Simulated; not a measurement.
# Cr4Ca8, r2SCAN: a self-consistent calculation at fixed positions

Program: an electronic-structure code (development build), plane waves with its own PAW datasets. The cell is a known structure type with other elements put in, at an estimated volume. It was generated, and needn't be a real material.

## Input

Lengths are in Å, energies in eV and positions fractional. Keys for the starting density, mixing and convergence are left out.

```yaml
crystal:
  lattice:
    - [5.648178, 0.0, 0.0]
    - [0.0, 7.186963, 0.0]
    - [0.0, 0.0, 6.214785]
  atoms:
    - { symbol: Cr, position: [0.0, 0.375, 0.25] }
    - { symbol: Cr, position: [0.5, 0.125, 0.75] }
    - { symbol: Cr, position: [0.0, 0.625, 0.75] }
    - { symbol: Cr, position: [0.5, 0.875, 0.25] }
    - { symbol: Ca, position: [0.245, 0.125, 0.083] }
    - { symbol: Ca, position: [0.255, 0.375, 0.583] }
    - { symbol: Ca, position: [0.745, 0.375, 0.917] }
    - { symbol: Ca, position: [0.755, 0.125, 0.417] }
    - { symbol: Ca, position: [0.755, 0.875, 0.917] }
    - { symbol: Ca, position: [0.745, 0.625, 0.417] }
    - { symbol: Ca, position: [0.255, 0.625, 0.083] }
    - { symbol: Ca, position: [0.245, 0.875, 0.583] }
kpoints:
  mp_grid: { grid: [3, 3, 3], shift: [0.0, 0.5, 0.0] }
magnetization:
  spin_polarized: false
scf:
  occupations: { method: fermi_dirac }
  lower_state_search: "off"
hamiltonian:
  pseudopotentials: { kind: paw }
  xc: r2scan
basis:
  ecutwfc: 500
```

## Result

- Free energy: -28079.5898 eV per cell, -2339.9658 eV per atom (its zero depends on the PAW datasets)
- Energy extrapolated to zero smearing: -28079.2114 eV per cell
- Valence electrons: 136
- k-points at the start of the run: 8
- Spin: not polarised

Electrons near each atom are the smooth valence density's integral over a sphere (radii in Å: Cr 1.40, Ca 1.40). The spheres may overlap, only waves up to 11 Å⁻¹ are summed, and the values aren't ionic charges.

| Atom | Electrons |
|---|---|
| Cr 1 | 13.58 |
| Cr 2 | 13.58 |
| Cr 3 | 13.58 |
| Cr 4 | 13.58 |
| Ca 5 | 8.85 |
| Ca 6 | 8.85 |
| Ca 7 | 8.85 |
| Ca 8 | 8.85 |
| Ca 9 | 8.85 |
| Ca 10 | 8.85 |
| Ca 11 | 8.85 |
| Ca 12 | 8.85 |

Long-wave Fourier components of the smooth valence density, as its integral over the cell times exp(-iG·r), in electrons:

| h k l | d, Å | Re | Im |
|---|---|---|---|
| 1 1 0 | 4.441 | -31.6 | 0.00 |
| 1 -1 0 | 4.441 | -31.6 | 0.00 |
| 1 1 1 | 3.613 | -30.5 | 0.00 |
| 1 1 -1 | 3.613 | 30.5 | 0.00 |
| 1 -1 1 | 3.613 | 30.5 | 0.00 |
| 1 -1 -1 | 3.613 | -30.5 | 0.00 |
| 0 2 0 | 3.594 | -0.22 | 0.00 |
| 0 2 1 | 3.111 | 15.5 | 0.00 |
| 0 2 -1 | 3.111 | -15.5 | 0.00 |
| 0 0 2 | 3.107 | -15.5 | 0.00 |
| 2 0 0 | 2.824 | -6.63 | 0.00 |
| 1 2 1 | 2.725 | -35.6 | 0.00 |
| 1 2 -1 | 2.725 | -35.6 | 0.00 |
| 1 -2 1 | 2.725 | 35.6 | 0.00 |

This state isn't known to be the ground state.
